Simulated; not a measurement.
# OsN4H12, PBE: a self-consistent calculation at fixed positions

Program: an electronic-structure code (development build), plane waves with its own PAW datasets. The system is an isolated atom, molecule or cluster in a periodic box.

## Input

Lengths are in Å, energies in eV and positions fractional. Keys for the starting density, mixing and convergence are left out.

```yaml
crystal:
  lattice:
    - [12.397651, 0.0, 0.0]
    - [0.0, 12.091813, 0.0]
    - [0.0, 0.0, 12.426803]
  atoms:
    - { symbol: Os, position: [0.488071334, 0.514764322, 0.495779521] }
    - { symbol: "N", position: [0.43027557, 0.61412162, 0.614107649] }
    - { symbol: H, position: [0.473935992, 0.680892997, 0.633330475] }
    - { symbol: H, position: [0.353776261, 0.625838496, 0.595420923] }
    - { symbol: H, position: [0.421089707, 0.569267278, 0.689495185] }
    - { symbol: "N", position: [0.379805204, 0.507039315, 0.376020607] }
    - { symbol: H, position: [0.355934275, 0.589756264, 0.347430782] }
    - { symbol: H, position: [0.411033803, 0.452524727, 0.310504815] }
    - { symbol: H, position: [0.311234934, 0.467077554, 0.397826989] }
    - { symbol: "N", position: [0.520963379, 0.363678906, 0.557053774] }
    - { symbol: H, position: [0.578828973, 0.364281842, 0.612552937] }
    - { symbol: H, position: [0.457223218, 0.328513736, 0.581987484] }
    - { symbol: H, position: [0.555925766, 0.319107003, 0.490305879] }
    - { symbol: "N", position: [0.61872011, 0.583846275, 0.445066403] }
    - { symbol: H, position: [0.640968173, 0.651947081, 0.485783356] }
    - { symbol: H, position: [0.688765066, 0.543969055, 0.446791292] }
    - { symbol: H, position: [0.623002233, 0.611403129, 0.362350673] }
kpoints:
  mp_grid: { grid: [1, 1, 1], shift: [0.0, 0.0, 0.0] }
magnetization:
  spin_polarized: false
scf:
  occupations: { method: fermi_dirac }
  lower_state_search: "off"
hamiltonian:
  pseudopotentials: { kind: paw }
  xc: pbe
basis:
  ecutwfc: 420
```

## Result

- Free energy: -13105.2869 eV per cell, -770.8992 eV per atom (its zero depends on the PAW datasets)
- Energy extrapolated to zero smearing: -13105.0606 eV per cell
- Valence electrons: 48
- k-points at the start of the run: 1
- Spin: not polarised

Electrons near each atom are the smooth valence density's integral over a sphere (radii in Å: Os 1.40, N 1.02, H 0.66). The spheres may overlap, only waves up to 11 Å⁻¹ are summed, and the values aren't ionic charges.

| Atom | Electrons |
|---|---|
| Os 1 | 15.41 |
| N 2 | 5.53 |
| H 3 | 0.99 |
| H 4 | 1.02 |
| H 5 | 0.84 |
| N 6 | 5.40 |
| H 7 | 0.82 |
| H 8 | 0.79 |
| H 9 | 0.96 |
| N 10 | 5.60 |
| H 11 | 1.00 |
| H 12 | 1.09 |
| H 13 | 0.85 |
| N 14 | 5.60 |
| H 15 | 0.99 |
| H 16 | 1.02 |
| H 17 | 0.86 |

Long-wave Fourier components of the smooth valence density, as its integral over the cell times exp(-iG·r), in electrons:

| h k l | d, Å | Re | Im |
|---|---|---|---|
| 0 0 1 | 12.427 | -40.2 | -0.80 |
| 1 0 0 | 12.398 | -40.2 | -3.33 |
| 0 1 0 | 12.092 | -39.6 | 4.81 |
| 1 0 1 | 8.777 | 34.1 | 0.16 |
| 1 0 -1 | 8.777 | 34.2 | 2.16 |
| 0 1 1 | 8.666 | 33.6 | -0.84 |
| 0 1 -1 | 8.666 | 33.1 | -5.84 |
| 1 1 0 | 8.656 | 33.7 | 0.61 |
| 1 -1 0 | 8.656 | 32.7 | 6.49 |
| 1 1 1 | 7.103 | -27.8 | 1.91 |
| 1 1 -1 | 7.103 | -28.9 | -1.41 |
| 1 -1 1 | 7.103 | -27.6 | -6.53 |
| 1 -1 -1 | 7.103 | -29.1 | -0.35 |
| 0 0 2 | 6.213 | 23.3 | 0.71 |

This state isn't known to be the ground state.
